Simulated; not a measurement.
# Sr3Ga4Ni4, PBE: a self-consistent calculation at fixed positions

Program: an electronic-structure code (development build), plane waves with its own PAW datasets. The cell is a known structure type with other elements put in, then strained and with its atoms displaced. It was generated, and needn't be a real material.

## Input

Lengths are in Å, energies in eV and positions fractional. Keys for the starting density, mixing and convergence are left out.

```yaml
crystal:
  lattice:
    - [-3.711149, 3.788714, 3.711158]
    - [3.793507, -3.720202, 3.725005]
    - [3.695775, 3.704829, -3.642647]
  atoms:
    - { symbol: Sr, position: [0.997423, 0.500091, 0.499725] }
    - { symbol: Sr, position: [0.497345, 0.997902, 0.494532] }
    - { symbol: Sr, position: [0.484808, 0.492111, 0.994172] }
    - { symbol: Ga, position: [0.594976, 0.58296, 0.589697] }
    - { symbol: Ga, position: [0.420174, 0.999906, 0.008374] }
    - { symbol: Ga, position: [0.001923, 0.00796, 0.427727] }
    - { symbol: Ga, position: [0.004331, 0.419402, 0.99291] }
    - { symbol: Ni, position: [0.241199, 0.237396, 0.243179] }
    - { symbol: Ni, position: [0.759063, 0.998758, 0.997765] }
    - { symbol: Ni, position: [0.001794, 0.004147, 0.764805] }
    - { symbol: Ni, position: [0.000545, 0.761897, 0.996888] }
kpoints:
  mp_grid: { grid: [4, 4, 4], shift: [0.0, 0.5, 0.5] }
magnetization:
  spin_polarized: false
scf:
  occupations: { method: fermi_dirac }
  lower_state_search: "off"
hamiltonian:
  pseudopotentials: { kind: paw }
  xc: pbe
basis:
  ecutwfc: 420
```

## Result

- Free energy: -49127.5225 eV per cell, -4466.1384 eV per atom (its zero depends on the PAW datasets)
- Energy extrapolated to zero smearing: -49127.4223 eV per cell
- Valence electrons: 154
- k-points at the start of the run: 32
- Spin: not polarised

Electrons near each atom are the smooth valence density's integral over a sphere (radii in Å: Sr 1.40, Ga 1.40, Ni 1.38). The spheres may overlap, only waves up to 11 Å⁻¹ are summed, and the values aren't ionic charges.

| Atom | Electrons |
|---|---|
| Sr 1 | 8.19 |
| Sr 2 | 8.18 |
| Sr 3 | 8.18 |
| Ga 4 | 12.18 |
| Ga 5 | 12.23 |
| Ga 6 | 12.25 |
| Ga 7 | 12.21 |
| Ni 8 | 17.76 |
| Ni 9 | 17.77 |
| Ni 10 | 17.87 |
| Ni 11 | 17.81 |

Long-wave Fourier components of the smooth valence density, as its integral over the cell times exp(-iG·r), in electrons:

| h k l | d, Å | Re | Im |
|---|---|---|---|
| 0 1 0 | 5.335 | 30.7 | -0.98 |
| 1 0 0 | 5.327 | 30.5 | -0.48 |
| 1 -1 0 | 5.308 | 30.4 | -0.05 |
| 0 0 1 | 5.285 | 30.4 | 1.50 |
| 0 1 -1 | 5.229 | 30.4 | 2.01 |
| 1 0 -1 | 5.218 | 30.6 | -2.90 |
| 1 -1 1 | 3.746 | -14.3 | 2.45 |
| 1 -1 -1 | 3.744 | -13.5 | -0.46 |
| 1 1 -1 | 3.717 | -13.4 | 1.39 |
| 1 1 0 | 3.082 | -6.12 | 8.20 |
| 0 1 1 | 3.082 | -5.21 | 8.51 |
| 1 0 1 | 3.080 | -6.53 | 9.79 |
| 1 -2 0 | 3.071 | -4.89 | 10.8 |
| 2 -1 0 | 3.067 | -4.19 | -8.01 |

This state isn't known to be the ground state.
